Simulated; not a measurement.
# La3NMn, PBE +U with spin-orbit coupling: a self-consistent calculation at fixed positions

Program: an electronic-structure code (development build), plane waves with its own PAW datasets. The cell is a known structure type with other elements put in, then strained and with its atoms displaced. It was generated, and needn't be a real material.

## Input

Lengths are in Å, energies in eV and positions fractional. Keys for the starting density, mixing and convergence are left out.

```yaml
crystal:
  lattice:
    - [5.025407, 0.18797, -0.072004]
    - [0.18797, 4.898713, 0.050973]
    - [-0.072004, 0.050973, 5.130757]
  atoms:
    - { symbol: La, position: [0.52935, 0.459974, 0.01964] }
    - { symbol: La, position: [0.003818, 0.483532, 0.556991] }
    - { symbol: La, position: [0.529796, 0.005873, 0.528799] }
    - { symbol: "N", position: [0.572889, 0.520288, 0.487866] }
    - { symbol: Mn, position: [0.945431, 0.991435, 0.995021] }
kpoints:
  mp_grid: { grid: [4, 4, 4], shift: [0.0, 0.5, 0.5] }
magnetization:
  noncollinear: true
  spin_orbit: true
scf:
  occupations: { method: fermi_dirac }
hamiltonian:
  pseudopotentials: { kind: paw_fr }
  xc: pbe
  hubbard:
    projectors: all-electron-ortho-atomic
    sites: [{ species: La, l: f, u_eff: 2.47 }]
basis:
  ecutwfc: 420
```

## Result

- Free energy: -23048.4964 eV per cell, -4609.6993 eV per atom (its zero depends on the PAW datasets)
- Energy extrapolated to zero smearing: -23048.3799 eV per cell
- Valence electrons: 53
- k-points at the start of the run: 32
- Spin: spinor wavefunctions, with every site's spin moment under 0.01 μB

Electrons near each atom are the smooth valence density's integral over a sphere (radii in Å: La 1.40, N 1.02, Mn 1.40). The spheres may overlap, only waves up to 11 Å⁻¹ are summed, and the values aren't ionic charges.

| Atom | Electrons |
|---|---|
| La 1 | 8.31 |
| La 2 | 8.42 |
| La 3 | 8.35 |
| N 4 | 4.94 |
| Mn 5 | 14.09 |

Eigenvalues of the Hubbard occupation matrices (spin and orbital together):

- La 1 4f: 0.00 0.00 0.01 0.01 0.01 0.01 0.01 0.01 0.01 0.01 0.01 0.01 0.02 0.02
- La 2 4f: 0.00 0.00 0.01 0.01 0.01 0.01 0.01 0.01 0.02 0.02 0.02 0.02 0.03 0.03
- La 3 4f: 0.00 0.00 0.01 0.01 0.01 0.01 0.01 0.01 0.01 0.01 0.02 0.02 0.03 0.03

Long-wave Fourier components of the smooth valence density, as its integral over the cell times exp(-iG·r), in electrons:

| h k l | d, Å | Re | Im |
|---|---|---|---|
| 0 0 1 | 5.128 | 1.73 | 3.16 |
| 1 0 0 | 5.013 | 1.22 | 9.04 |
| 0 1 0 | 4.887 | 1.63 | -1.57 |
| 1 1 0 | 3.641 | 8.77 | 3.35 |
| 1 0 -1 | 3.639 | 9.44 | 0.02 |
| 0 1 1 | 3.578 | 10.2 | -0.05 |
| 1 0 1 | 3.533 | 9.33 | 4.40 |
| 0 1 -1 | 3.500 | 10.0 | -0.96 |
| 1 -1 0 | 3.373 | 9.05 | 1.31 |
| 1 1 -1 | 2.976 | 18.2 | 8.09 |
| 1 1 1 | 2.962 | 17.5 | 3.20 |
| 1 -1 -1 | 2.865 | 17.3 | 3.80 |
| 1 -1 1 | 2.774 | 15.4 | -0.54 |
| 0 0 2 | 2.564 | 20.1 | -2.57 |

A later search on this cell and these settings reached a lower state, so the state above isn't the ground state.
